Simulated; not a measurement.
# Li2O8P2Ni2, a composed functional: a self-consistent calculation at fixed positions

Program: an electronic-structure code (development build), plane waves with its own PAW datasets. The cell matches entry 7222396 of the Crystallography Open Database, at 0.986 times its volume per atom.

## Input

Lengths are in Å, energies in eV and positions fractional. Keys for the starting density, mixing and convergence are left out.

```yaml
crystal:
  lattice:
    - [2.666818, 4.045121, 0.0]
    - [2.666818, -4.045121, 0.0]
    - [0.0, 0.0, -6.096251]
  atoms:
    - { symbol: Li, position: [0.675, 0.325, 0.75] }
    - { symbol: Li, position: [0.325, 0.675, 0.25] }
    - { symbol: O, position: [0.246, 0.754, 0.956] }
    - { symbol: O, position: [0.754, 0.246, 0.456] }
    - { symbol: O, position: [0.754, 0.246, 0.044] }
    - { symbol: O, position: [0.246, 0.754, 0.544] }
    - { symbol: P, position: [0.3504, 0.6496, 0.75] }
    - { symbol: P, position: [0.6496, 0.3504, 0.25] }
    - { symbol: O, position: [0.693, 0.761, 0.75] }
    - { symbol: O, position: [0.307, 0.239, 0.25] }
    - { symbol: O, position: [0.761, 0.693, 0.25] }
    - { symbol: O, position: [0.239, 0.307, 0.75] }
    - { symbol: Ni, position: [0.0, 0.0, 0.0] }
    - { symbol: Ni, position: [0.0, 0.0, 0.5] }
kpoints:
  mp_grid: { grid: [4, 4, 3], shift: [0.5, 0.5, 0.0] }
magnetization:
  spin_polarized: false
scf:
  occupations: { method: fermi_dirac }
  lower_state_search: "off"
hamiltonian:
  pseudopotentials: { kind: paw }
  xc: { exchange: { b88: 0.58, pbe: 0.42 }, correlation: pbesol }
basis:
  ecutwfc: 420
```

## Result

- Free energy: -18189.1137 eV per cell, -1299.2224 eV per atom (its zero depends on the PAW datasets)
- Energy extrapolated to zero smearing: -18188.9569 eV per cell
- Valence electrons: 100
- k-points at the start of the run: 12
- Spin: not polarised

Electrons near each atom are the smooth valence density's integral over a sphere (radii in Å: Li 1.40, O 0.95, P 1.39, Ni 1.38). The spheres may overlap, only waves up to 11 Å⁻¹ are summed, and the values aren't ionic charges.

| Atom | Electrons |
|---|---|
| Li 1 | 3.56 |
| Li 2 | 3.56 |
| O 3 | 5.95 |
| O 4 | 5.95 |
| O 5 | 5.95 |
| O 6 | 5.95 |
| P 7 | 10.22 |
| P 8 | 10.22 |
| O 9 | 5.92 |
| O 10 | 5.92 |
| O 11 | 5.92 |
| O 12 | 5.92 |
| Ni 13 | 17.59 |
| Ni 14 | 17.59 |

Long-wave Fourier components of the smooth valence density, as its integral over the cell times exp(-iG·r), in electrons:

| h k l | d, Å | Re | Im |
|---|---|---|---|
| 0 1 0 | 4.453 | 23.1 | 0.00 |
| 1 0 0 | 4.453 | 23.1 | 0.00 |
| 1 -1 0 | 4.045 | 24.1 | 0.00 |
| 0 1 1 | 3.596 | -5.85 | 0.00 |
| 0 1 -1 | 3.596 | 5.85 | 0.00 |
| 1 0 1 | 3.596 | 5.85 | 0.00 |
| 1 0 -1 | 3.596 | -5.85 | 0.00 |
| 1 -1 1 | 3.371 | -8.11 | 0.00 |
| 1 -1 -1 | 3.371 | 8.11 | 0.00 |
| 0 0 2 | 3.048 | 17.8 | 0.00 |
| 1 1 0 | 2.667 | 31.9 | 0.00 |
| 0 1 2 | 2.515 | 30.0 | 0.00 |
| 0 1 -2 | 2.515 | 30.0 | 0.00 |
| 1 0 2 | 2.515 | 30.0 | 0.00 |

This state isn't known to be the ground state.
